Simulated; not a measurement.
# O4BrPrBi2, a composed functional +U: a self-consistent calculation at fixed positions

Program: an electronic-structure code (development build), plane waves with its own PAW datasets. The cell is a known structure type with other elements put in, at an estimated volume. It was generated, and needn't be a real material.

## Input

Lengths are in Å, energies in eV and positions fractional. Keys for the starting density, mixing and convergence are left out.

```yaml
crystal:
  lattice:
    - [3.89244944, 0.0, 0.0]
    - [0.0, 3.89244944, 0.0]
    - [0.0, 0.0, 9.43347654]
  atoms:
    - { symbol: O, position: [0.5, 0.0, 0.85] }
    - { symbol: O, position: [0.0, 0.5, 0.85] }
    - { symbol: O, position: [0.5, 0.0, 0.15] }
    - { symbol: O, position: [0.0, 0.5, 0.15] }
    - { symbol: Br, position: [0.0, 0.0, 0.5] }
    - { symbol: Pr, position: [0.0, 0.0, 0.0] }
    - { symbol: Bi, position: [0.5, 0.5, 0.7365] }
    - { symbol: Bi, position: [0.5, 0.5, 0.2635] }
kpoints:
  mp_grid: { grid: [5, 5, 2], shift: [0.0, 0.0, 0.0] }
magnetization:
  spin_polarized: false
scf:
  occupations: { method: fermi_dirac }
hamiltonian:
  pseudopotentials: { kind: paw }
  xc:
    exchange: { pbe: { weight: 1.0, kappa: 1.275, mu: 0.1163 } }
    correlation: pbe
  hubbard:
    projectors: all-electron-ortho-atomic
    sites: [{ species: Pr, l: f, u_eff: 5.35 }]
basis:
  ecutwfc: 420
```

## Result

- Free energy: -36223.2525 eV per cell, -4527.9066 eV per atom (its zero depends on the PAW datasets)
- Energy extrapolated to zero smearing: -36223.2443 eV per cell
- Valence electrons: 74
- k-points at the start of the run: 12
- Spin: not polarised

Electrons near each atom are the smooth valence density's integral over a sphere (radii in Å: O 0.95, Br 1.40, Pr 1.40, Bi 1.40). The spheres may overlap, only waves up to 11 Å⁻¹ are summed, and the values aren't ionic charges.

| Atom | Electrons |
|---|---|
| O 1 | 5.69 |
| O 2 | 5.69 |
| O 3 | 5.69 |
| O 4 | 5.69 |
| Br 5 | 6.02 |
| Pr 6 | 10.52 |
| Bi 7 | 12.76 |
| Bi 8 | 12.76 |

Eigenvalues of the Hubbard occupation matrices (for one spin):

- Pr 6 4f: 0.01 0.01 0.01 0.01 0.01 0.03 0.98

Long-wave Fourier components of the smooth valence density, as its integral over the cell times exp(-iG·r), in electrons:

| h k l | d, Å | Re | Im |
|---|---|---|---|
| 0 0 1 | 9.434 | 16.7 | 0.00 |
| 0 0 2 | 4.717 | -14.6 | 0.00 |
| 0 1 0 | 3.892 | -7.70 | 0.00 |
| 1 0 0 | 3.892 | -7.70 | 0.00 |
| 0 1 1 | 3.598 | 4.94 | 0.00 |
| 0 1 -1 | 3.598 | 4.94 | 0.00 |
| 1 0 1 | 3.598 | 4.94 | 0.00 |
| 1 0 -1 | 3.598 | 4.94 | 0.00 |
| 0 0 3 | 3.144 | -10.6 | 0.00 |
| 0 1 2 | 3.002 | 24.0 | 0.00 |
| 0 1 -2 | 3.002 | 24.0 | 0.00 |
| 1 0 2 | 3.002 | 24.0 | 0.00 |
| 1 0 -2 | 3.002 | 24.0 | 0.00 |
| 1 1 0 | 2.752 | 4.55 | 0.00 |

This state isn't known to be the ground state.
